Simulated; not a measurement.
# SiY, r2SCAN: a self-consistent calculation at fixed positions

Program: an electronic-structure code (development build), plane waves with its own PAW datasets. The cell is a known structure type with other elements put in, at an estimated volume. It was generated, and needn't be a real material.

## Input

Lengths are in Å, energies in eV and positions fractional. Keys for the starting density, mixing and convergence are left out.

```yaml
crystal:
  lattice:
    - [0.0, 2.834533, 2.834533]
    - [2.834533, 0.0, 2.834533]
    - [2.834533, 2.834533, 0.0]
  atoms:
    - { symbol: Si, position: [0.0, 0.0, 0.0] }
    - { symbol: "Y", position: [0.5, 0.5, 0.5] }
kpoints:
  mp_grid: { grid: [6, 6, 6], shift: [0.0, 0.0, 0.0] }
magnetization:
  spin_polarized: false
scf:
  occupations: { method: fermi_dirac, width: 0.1492 }
  lower_state_search: "off"
hamiltonian:
  pseudopotentials: { kind: paw }
  xc: r2scan
basis:
  ecutwfc: 500
```

## Result

- Free energy: -4499.8202 eV per cell, -2249.9101 eV per atom (its zero depends on the PAW datasets)
- Energy extrapolated to zero smearing: -4499.7700 eV per cell
- Valence electrons: 15
- k-points at the start of the run: 16
- Spin: not polarised

Electrons near each atom are the smooth valence density's integral over a sphere (radii in Å: Si 1.40, Y 1.40). The spheres may overlap, only waves up to 11 Å⁻¹ are summed, and the values aren't ionic charges.

| Atom | Electrons |
|---|---|
| Si 1 | 3.37 |
| Y 2 | 8.97 |

Long-wave Fourier components of the smooth valence density, as its integral over the cell times exp(-iG·r), in electrons:

| h k l | d, Å | Re | Im |
|---|---|---|---|
| 0 0 1 | 3.273 | -4.37 | 0.00 |
| 0 1 0 | 3.273 | -4.37 | 0.00 |
| 1 0 0 | 3.273 | -4.37 | 0.00 |
| 1 1 1 | 3.273 | -4.37 | 0.00 |
| 0 1 1 | 2.834 | 5.78 | 0.00 |
| 1 0 1 | 2.834 | 5.78 | 0.00 |
| 1 1 0 | 2.834 | 5.78 | 0.00 |
| 0 1 -1 | 2.004 | 2.87 | 0.00 |
| 1 0 -1 | 2.004 | 2.87 | 0.00 |
| 1 1 2 | 2.004 | 2.87 | 0.00 |
| 1 2 1 | 2.004 | 2.87 | 0.00 |
| 1 -1 0 | 2.004 | 2.87 | 0.00 |
| 2 1 1 | 2.004 | 2.87 | 0.00 |
| 0 1 2 | 1.709 | -2.15 | 0.00 |

This state isn't known to be the ground state.
